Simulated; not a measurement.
# W2Co4, r2SCAN with spin-orbit coupling: a self-consistent calculation at fixed positions

Program: an electronic-structure code (development build), plane waves with its own PAW datasets. The cell is a known structure type with other elements put in, at an estimated volume. It was generated, and needn't be a real material.

## Input

Lengths are in Å, energies in eV and positions fractional. Keys for the starting density, mixing and convergence are left out.

```yaml
crystal:
  lattice:
    - [0.0, 3.417591, 3.417591]
    - [3.417591, 0.0, 3.417591]
    - [3.417591, 3.417591, 0.0]
  atoms:
    - { symbol: W, position: [0.0, 0.0, 0.0] }
    - { symbol: W, position: [0.25, 0.25, 0.25] }
    - { symbol: Co, position: [0.625, 0.625, 0.625] }
    - { symbol: Co, position: [0.125, 0.625, 0.625] }
    - { symbol: Co, position: [0.625, 0.625, 0.125] }
    - { symbol: Co, position: [0.625, 0.125, 0.625] }
kpoints:
  mp_grid: { grid: [5, 5, 5], shift: [0.0, 0.0, 0.0] }
magnetization:
  noncollinear: true
  spin_orbit: true
scf:
  occupations: { method: fermi_dirac, width: 0.0433 }
hamiltonian:
  pseudopotentials: { kind: paw_fr }
  xc: r2scan
basis:
  ecutwfc: 500
```

## Result

- Free energy: -41264.5846 eV per cell, -6877.4308 eV per atom (its zero depends on the PAW datasets)
- Energy extrapolated to zero smearing: -41264.5470 eV per cell
- Valence electrons: 96
- k-points at the start of the run: 10
- Spin: spinor wavefunctions, with every site's spin moment under 0.01 μB

Electrons near each atom are the smooth valence density's integral over a sphere (radii in Å: W 1.40, Co 1.39). The spheres may overlap, only waves up to 11 Å⁻¹ are summed, and the values aren't ionic charges.

| Atom | Electrons |
|---|---|
| W 1 | 12.21 |
| W 2 | 12.21 |
| Co 3 | 17.05 |
| Co 4 | 17.05 |
| Co 5 | 17.05 |
| Co 6 | 17.05 |

Long-wave Fourier components of the smooth valence density, as its integral over the cell times exp(-iG·r), in electrons:

| h k l | d, Å | Re | Im |
|---|---|---|---|
| 0 0 1 | 3.946 | -10.6 | 10.6 |
| 0 1 0 | 3.946 | -10.6 | 10.6 |
| 1 0 0 | 3.946 | -10.6 | 10.6 |
| 1 1 1 | 3.946 | -10.6 | -10.6 |
| 0 1 -1 | 2.417 | 10.8 | 0.00 |
| 1 0 -1 | 2.417 | 10.8 | 0.00 |
| 1 1 2 | 2.417 | 10.8 | 0.00 |
| 1 2 1 | 2.417 | 10.8 | 0.00 |
| 1 -1 0 | 2.417 | 10.8 | 0.00 |
| 2 1 1 | 2.417 | 10.8 | 0.00 |
| 0 1 2 | 2.061 | 17.9 | 17.9 |
| 0 2 1 | 2.061 | 17.9 | 17.9 |
| 1 0 2 | 2.061 | 17.9 | 17.9 |
| 1 2 2 | 2.061 | 17.9 | -17.9 |

A later search on this cell and these settings reached a state 225 meV per atom lower, so the state above isn't the ground state.
